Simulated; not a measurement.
# Al4C3, HSE06: a self-consistent calculation at fixed positions

Program: an electronic-structure code (development build), plane waves with its own PAW datasets. The cell is strained, with displaced atoms. It was generated, and needn't be a real material.

## Input

Lengths are in Å, energies in eV and positions fractional. Keys for the starting density, mixing and convergence are left out.

```yaml
crystal:
  lattice:
    - [0.035848, -1.689874, 2.795037]
    - [0.648377, -1.668771, -2.850892]
    - [8.627944, -0.065633, 0.067713]
  atoms:
    - { symbol: Al, position: [0.325795, 0.563061, 0.11375] }
    - { symbol: C, position: [0.230693, 0.436224, 0.354129] }
    - { symbol: Al, position: [0.896179, 0.788425, 0.37277] }
    - { symbol: Al, position: [0.757628, 0.426251, 0.889509] }
    - { symbol: C, position: [0.794138, 0.561773, 0.647554] }
    - { symbol: C, position: [0.993478, 0.00679, 0.99811] }
    - { symbol: Al, position: [0.149153, 0.270589, 0.604918] }
kpoints:
  mp_grid: { grid: [4, 4, 1], shift: [0, 0, 0] }
magnetization:
  spin_polarized: false
scf:
  occupations: { method: fermi_dirac }
hamiltonian:
  pseudopotentials: { kind: paw }
  xc: hse06
basis:
  ecutwfc: 420
```

## Result

The hybrid ran on the mesh above. Its free energy and density were then corrected to a 6×6×2 mesh, by adding the change that a PBE run showed between the two meshes.

- Free energy: -2904.6667 eV per cell, -414.9524 eV per atom (its zero depends on the PAW datasets)
- Valence electrons: 24
- k-points at the start of the run: 10
- Spin: not polarised

Electrons near each atom are the smooth valence density's integral over a sphere (radii in Å: Al 1.40, C 1.06). The spheres may overlap, only waves up to 11 Å⁻¹ are summed, and the values aren't ionic charges.

| Atom | Electrons |
|---|---|
| Al 1 | 2.61 |
| C 2 | 4.14 |
| Al 3 | 3.02 |
| Al 4 | 2.62 |
| C 5 | 4.05 |
| C 6 | 3.92 |
| Al 7 | 3.06 |

Long-wave Fourier components of the smooth valence density, as its integral over the cell times exp(-iG·r), in electrons:

| h k l | d, Å | Re | Im |
|---|---|---|---|
| 0 0 1 | 8.403 | -0.87 | -0.17 |
| 0 0 2 | 4.202 | 1.96 | 0.07 |
| 0 1 1 | 2.956 | 4.01 | -0.13 |
| 0 1 0 | 2.901 | -2.88 | -0.20 |
| 1 0 0 | 2.867 | 3.76 | 0.01 |
| 1 -1 0 | 2.825 | 3.68 | 0.24 |
| 1 0 1 | 2.825 | -2.56 | 0.68 |
| 0 0 3 | 2.801 | 6.95 | 0.12 |
| 1 -1 -1 | 2.758 | -2.44 | 0.69 |
| 0 1 2 | 2.688 | 4.65 | -0.05 |
| 1 0 -1 | 2.614 | 4.75 | -0.04 |
| 1 -1 1 | 2.604 | 4.70 | -0.16 |
| 0 1 -1 | 2.569 | 5.07 | -0.03 |
| 1 0 2 | 2.521 | 5.08 | -0.05 |

This state isn't known to be the ground state.
